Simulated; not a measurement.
# YSi2, r2SCAN: a self-consistent calculation at fixed positions

Program: an electronic-structure code (development build), plane waves with its own PAW datasets. The cell is a known structure type with other elements put in, at an estimated volume, with no exact symmetry. It was generated, and needn't be a real material.

## Input

Lengths are in Å, energies in eV and positions fractional. Keys for the starting density, mixing and convergence are left out.

```yaml
crystal:
  lattice:
    - [1.88226382, 3.209114, 0.01604395]
    - [-1.87218592, 3.20329541, 0.01746073]
    - [-0.00153933, 0.02102063, 4.00488893]
  atoms:
    - { symbol: "Y", position: [0.987589, 0.024338, 0.008301] }
    - { symbol: Si, position: [0.34246, 0.331322, 0.496906] }
    - { symbol: Si, position: [0.67085, 0.669225, 0.487141] }
kpoints:
  mp_grid: { grid: [6, 6, 5], shift: [0.5, 0.5, 0.5] }
magnetization:
  spin_polarized: false
scf:
  occupations: { method: fermi_dirac, width: 0.0328 }
  lower_state_search: "off"
hamiltonian:
  pseudopotentials: { kind: paw }
  xc: r2scan
basis:
  ecutwfc: 500
```

## Result

- Free energy: -5138.6421 eV per cell, -1712.8807 eV per atom (its zero depends on the PAW datasets)
- Energy extrapolated to zero smearing: -5138.6394 eV per cell
- Valence electrons: 19
- k-points at the start of the run: 90
- Spin: not polarised

Electrons near each atom are the smooth valence density's integral over a sphere (radii in Å: Y 1.40, Si 1.40). The spheres may overlap, only waves up to 11 Å⁻¹ are summed, and the values aren't ionic charges.

| Atom | Electrons |
|---|---|
| Y 1 | 9.13 |
| Si 2 | 4.22 |
| Si 3 | 4.23 |

Long-wave Fourier components of the smooth valence density, as its integral over the cell times exp(-iG·r), in electrons:

| h k l | d, Å | Re | Im |
|---|---|---|---|
| 0 0 1 | 4.005 | 2.96 | -0.58 |
| 1 0 0 | 3.244 | 4.31 | 0.52 |
| 0 1 0 | 3.236 | 4.33 | -0.89 |
| 1 1 0 | 3.206 | 4.33 | -0.37 |
| 1 0 1 | 2.527 | 4.85 | 0.11 |
| 0 1 1 | 2.524 | 4.71 | -0.82 |
| 1 1 1 | 2.516 | 4.69 | -0.52 |
| 1 0 -1 | 2.515 | 4.69 | 0.48 |
| 0 1 -1 | 2.509 | 4.65 | -0.44 |
| 1 1 -1 | 2.490 | 4.68 | -0.15 |
| 0 0 2 | 2.002 | 2.82 | -0.27 |
| 1 -1 0 | 1.877 | 2.22 | 0.56 |
| 2 1 0 | 1.860 | 2.20 | 0.02 |
| 1 2 0 | 1.855 | 2.11 | -0.53 |

This state isn't known to be the ground state.
